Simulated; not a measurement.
# Si4Os4HoSm, PBE: a self-consistent calculation at fixed positions

Program: an electronic-structure code (development build), plane waves with its own PAW datasets. The cell is a crystal's, with a point defect. It was generated, and needn't be a real material.

## Input

Lengths are in Å, energies in eV and positions fractional. Keys for the starting density, mixing and convergence are left out.

```yaml
crystal:
  lattice:
    - [-1.988221, 5.980695, 4.733324]
    - [3.920285, 0.017067, -0.045807]
    - [2.022355, 2.115357, -4.874658]
  atoms:
    - { symbol: Si, position: [0.200322, 0.394504, 0.428233] }
    - { symbol: Si, position: [0.680303, 0.328773, 0.958322] }
    - { symbol: Si, position: [0.318276, 0.589766, 0.097488] }
    - { symbol: Si, position: [0.811484, 0.585754, 0.575388] }
    - { symbol: Os, position: [0.377551, 0.226593, 0.886659] }
    - { symbol: Os, position: [0.872035, 0.237361, 0.360166] }
    - { symbol: Os, position: [0.137787, 0.766535, 0.604521] }
    - { symbol: Os, position: [0.633822, 0.780945, 0.107744] }
    - { symbol: Ho, position: [0.982229, 0.982978, 0.981289] }
    - { symbol: Sm, position: [0.496305, 0.999525, 0.525762] }
kpoints:
  mp_grid: { grid: [3, 5, 4], shift: [0.5, 0.5, 0.5] }
magnetization:
  spin_polarized: false
scf:
  occupations: { method: fermi_dirac }
  lower_state_search: "off"
hamiltonian:
  pseudopotentials: { kind: paw }
  xc: pbe
basis:
  ecutwfc: 420
```

## Result

- Free energy: -67641.5897 eV per cell, -6764.1590 eV per atom (its zero depends on the PAW datasets)
- Energy extrapolated to zero smearing: -67640.9118 eV per cell
- Valence electrons: 117
- k-points at the start of the run: 30
- Spin: not polarised

Electrons near each atom are the smooth valence density's integral over a sphere (radii in Å: Si 1.40, Os 1.40, Ho 1.40, Sm 1.40). The spheres may overlap, only waves up to 11 Å⁻¹ are summed, and the values aren't ionic charges.

| Atom | Electrons |
|---|---|
| Si 1 | 4.57 |
| Si 2 | 5.40 |
| Si 3 | 4.28 |
| Si 4 | 4.11 |
| Os 5 | 15.37 |
| Os 6 | 15.33 |
| Os 7 | 15.27 |
| Os 8 | 15.61 |
| Ho 9 | 19.08 |
| Sm 10 | 13.92 |

Long-wave Fourier components of the smooth valence density, as its integral over the cell times exp(-iG·r), in electrons:

| h k l | d, Å | Re | Im |
|---|---|---|---|
| 1 0 0 | 7.370 | 3.78 | 1.84 |
| 0 0 1 | 5.115 | 6.49 | 1.58 |
| 1 0 -1 | 4.813 | -20.6 | 7.16 |
| 1 0 1 | 3.777 | 19.3 | 2.84 |
| 2 0 0 | 3.685 | 17.3 | 4.26 |
| 1 -1 -1 | 3.659 | 18.8 | 0.65 |
| 0 1 0 | 3.602 | 26.0 | 0.74 |
| 0 1 1 | 3.502 | 5.54 | 3.24 |
| 1 -1 0 | 3.456 | 2.83 | 0.22 |
| 2 0 -1 | 3.431 | 5.29 | -0.17 |
| 2 -1 -1 | 3.091 | 5.90 | -3.10 |
| 1 1 0 | 3.053 | 4.34 | 3.64 |
| 1 1 1 | 2.826 | -9.93 | 2.98 |
| 2 -1 0 | 2.804 | -9.30 | 2.75 |

This state isn't known to be the ground state.
